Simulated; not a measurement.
# AlLi2PtC, PBE: a self-consistent calculation at fixed positions

Program: an electronic-structure code (development build), plane waves with its own PAW datasets. The cell is a crystal's, with a point defect. It was generated, and needn't be a real material.

## Input

Lengths are in Å, energies in eV and positions fractional. Keys for the starting density, mixing and convergence are left out.

```yaml
crystal:
  lattice:
    - [0.029171, 3.111493, 3.121527]
    - [3.141399, -0.023657, 3.174356]
    - [3.228165, 3.251088, -0.110423]
  atoms:
    - { symbol: Al, position: [0.988301, 0.985867, 0.005834] }
    - { symbol: Li, position: [0.518243, 0.490651, 0.492729] }
    - { symbol: Li, position: [0.25562, 0.279957, 0.263965] }
    - { symbol: Pt, position: [0.752598, 0.779312, 0.705907] }
    - { symbol: C, position: [0.337425, 0.117115, 0.866629] }
kpoints:
  mp_grid: { grid: [5, 5, 5], shift: [0.5, 0.5, 0.5] }
magnetization:
  spin_polarized: false
scf:
  occupations: { method: fermi_dirac }
  lower_state_search: "off"
hamiltonian:
  pseudopotentials: { kind: paw }
  xc: pbe
basis:
  ecutwfc: 420
```

## Result

- Free energy: -13718.8361 eV per cell, -2743.7672 eV per atom (its zero depends on the PAW datasets)
- Energy extrapolated to zero smearing: -13718.8035 eV per cell
- Valence electrons: 31
- k-points at the start of the run: 63
- Spin: not polarised

Electrons near each atom are the smooth valence density's integral over a sphere (radii in Å: Al 1.40, Li 1.40, Pt 1.40, C 1.06). The spheres may overlap, only waves up to 11 Å⁻¹ are summed, and the values aren't ionic charges.

| Atom | Electrons |
|---|---|
| Al 1 | 2.89 |
| Li 2 | 3.24 |
| Li 3 | 2.98 |
| Pt 4 | 17.39 |
| C 5 | 4.26 |

Long-wave Fourier components of the smooth valence density, as its integral over the cell times exp(-iG·r), in electrons:

| h k l | d, Å | Re | Im |
|---|---|---|---|
| 0 0 1 | 3.811 | -2.86 | 12.5 |
| 0 1 0 | 3.675 | 2.94 | 8.46 |
| 1 1 1 | 3.641 | -0.81 | -13.1 |
| 1 0 0 | 3.596 | -2.44 | 8.31 |
| 1 1 0 | 3.200 | -13.0 | 1.94 |
| 1 0 1 | 3.188 | -9.61 | -5.42 |
| 0 1 1 | 3.168 | -8.05 | -0.15 |
| 0 1 -1 | 2.318 | 10.4 | -5.41 |
| 1 1 2 | 2.289 | 11.0 | 0.56 |
| 1 0 -1 | 2.270 | 9.04 | -2.78 |
| 1 2 1 | 2.233 | 9.05 | -2.25 |
| 1 -1 0 | 2.208 | 10.9 | -0.34 |
| 2 1 1 | 2.204 | 9.49 | 0.95 |
| 1 0 2 | 1.972 | 2.97 | -4.34 |

This state isn't known to be the ground state.
